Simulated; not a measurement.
# YPd2Ge2, HSE06: a self-consistent calculation at fixed positions

Program: an electronic-structure code (development build), plane waves with its own PAW datasets. The cell is a known structure type with other elements put in, at an estimated volume. It was generated, and needn't be a real material.

## Input

Lengths are in Å, energies in eV and positions fractional. Keys for the starting density, mixing and convergence are left out.

```yaml
crystal:
  lattice:
    - [0.0, 4.196974, 0.0]
    - [4.196974, 0.0, 0.0]
    - [2.098487, 2.098487, -5.006863]
  atoms:
    - { symbol: "Y", position: [0.0, 0.0, 0.0] }
    - { symbol: Pd, position: [0.75, 0.25, 0.5] }
    - { symbol: Pd, position: [0.25, 0.75, 0.5] }
    - { symbol: Ge, position: [0.375, 0.375, 0.25] }
    - { symbol: Ge, position: [0.625, 0.625, 0.75] }
kpoints:
  mp_grid: { grid: [3, 3, 3], shift: [0, 0, 0] }
magnetization:
  spin_polarized: false
scf:
  occupations: { method: fermi_dirac }
hamiltonian:
  pseudopotentials: { kind: paw }
  xc: hse06
basis:
  ecutwfc: 420
```

## Result

The hybrid ran on the mesh above. Its free energy and density were then corrected to a 5×5×4 mesh, by adding the change that a PBE run showed between the two meshes.

- Free energy: -26397.9041 eV per cell, -5279.5808 eV per atom (its zero depends on the PAW datasets)
- Valence electrons: 75
- k-points at the start of the run: 6
- Spin: not polarised

Electrons near each atom are the smooth valence density's integral over a sphere (radii in Å: Y 1.40, Pd 1.40, Ge 1.40). The spheres may overlap, only waves up to 11 Å⁻¹ are summed, and the values aren't ionic charges.

| Atom | Electrons |
|---|---|
| Y 1 | 8.74 |
| Pd 2 | 17.73 |
| Pd 3 | 17.73 |
| Ge 4 | 13.35 |
| Ge 5 | 13.35 |

Long-wave Fourier components of the smooth valence density, as its integral over the cell times exp(-iG·r), in electrons:

| h k l | d, Å | Re | Im |
|---|---|---|---|
| 0 0 1 | 5.007 | -22.5 | 0.00 |
| 0 1 0 | 3.871 | -8.85 | 0.00 |
| 0 1 1 | 3.871 | -8.85 | 0.00 |
| 1 0 0 | 3.871 | -8.85 | 0.00 |
| 1 0 1 | 3.871 | -8.85 | 0.00 |
| 1 1 1 | 2.968 | 1.08 | 0.00 |
| 1 -1 0 | 2.968 | 1.08 | 0.00 |
| 0 1 2 | 2.612 | 16.9 | 0.00 |
| 0 1 -1 | 2.612 | 16.9 | 0.00 |
| 1 0 2 | 2.612 | 16.9 | 0.00 |
| 1 0 -1 | 2.612 | 16.9 | 0.00 |
| 1 1 0 | 2.553 | 24.4 | 0.00 |
| 1 1 2 | 2.553 | 24.4 | 0.00 |
| 1 -1 1 | 2.553 | 24.4 | 0.00 |

This state isn't known to be the ground state.
